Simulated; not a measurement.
# Be3F6, PBE: a self-consistent calculation at fixed positions

Program: an electronic-structure code (development build), plane waves with its own PAW datasets. The cell is strained, with displaced atoms. It was generated, and needn't be a real material.

## Input

Lengths are in Å, energies in eV and positions fractional. Keys for the starting density, mixing and convergence are left out.

```yaml
crystal:
  lattice:
    - [4.683943, -0.000212, -0.003994]
    - [-2.342155, 4.062639, -0.003202]
    - [-0.004418, -0.00664, 5.176527]
  atoms:
    - { symbol: Be, position: [0.486041, 0.027775, 0.345421] }
    - { symbol: Be, position: [0.024918, 0.471445, 0.675431] }
    - { symbol: Be, position: [0.560249, 0.536173, 0.004298] }
    - { symbol: F, position: [0.42367, 0.296689, 0.207727] }
    - { symbol: F, position: [0.755968, 0.178749, 0.553347] }
    - { symbol: F, position: [0.845298, 0.536811, 0.863709] }
    - { symbol: F, position: [0.236821, 0.431026, 0.770356] }
    - { symbol: F, position: [0.174452, 0.749695, 0.445755] }
    - { symbol: F, position: [0.557887, 0.888895, 0.085654] }
kpoints:
  mp_grid: { grid: [5, 5, 4], shift: [0.0, 0.0, 0.0] }
magnetization:
  spin_polarized: false
scf:
  occupations: { method: fermi_dirac }
  lower_state_search: "off"
hamiltonian:
  pseudopotentials: { kind: paw }
  xc: pbe
basis:
  ecutwfc: 420
```

## Result

- Free energy: -5138.2396 eV per cell, -570.9155 eV per atom (its zero depends on the PAW datasets)
- Energy extrapolated to zero smearing: -5138.2396 eV per cell
- Valence electrons: 48
- k-points at the start of the run: 51
- Spin: not polarised

Electrons near each atom are the smooth valence density's integral over a sphere (radii in Å: Be 1.31, F 0.96). The spheres may overlap, only waves up to 11 Å⁻¹ are summed, and the values aren't ionic charges.

| Atom | Electrons |
|---|---|
| Be 1 | 5.74 |
| Be 2 | 9.27 |
| Be 3 | 5.07 |
| F 4 | 6.85 |
| F 5 | 6.87 |
| F 6 | 6.89 |
| F 7 | 6.94 |
| F 8 | 6.83 |
| F 9 | 6.78 |

Long-wave Fourier components of the smooth valence density, as its integral over the cell times exp(-iG·r), in electrons:

| h k l | d, Å | Re | Im |
|---|---|---|---|
| 0 0 1 | 5.176 | 0.05 | 1.80 |
| 0 1 0 | 4.062 | -6.80 | -2.63 |
| 1 -1 0 | 4.058 | -10.6 | 1.10 |
| 1 0 0 | 4.058 | -4.87 | -0.98 |
| 0 1 -1 | 3.200 | -5.46 | 12.0 |
| 1 0 -1 | 3.198 | -3.86 | -7.56 |
| 1 -1 -1 | 3.194 | 12.8 | 2.29 |
| 1 -1 1 | 3.193 | 3.38 | -1.81 |
| 0 1 1 | 3.192 | -2.16 | -8.10 |
| 1 0 1 | 3.189 | -9.70 | 13.7 |
| 0 0 2 | 2.588 | 0.25 | -0.72 |
| 1 -2 0 | 2.345 | -5.58 | 11.2 |
| 1 1 0 | 2.345 | -2.79 | 7.90 |
| 2 -1 0 | 2.342 | -2.78 | -9.23 |

This state isn't known to be the ground state.
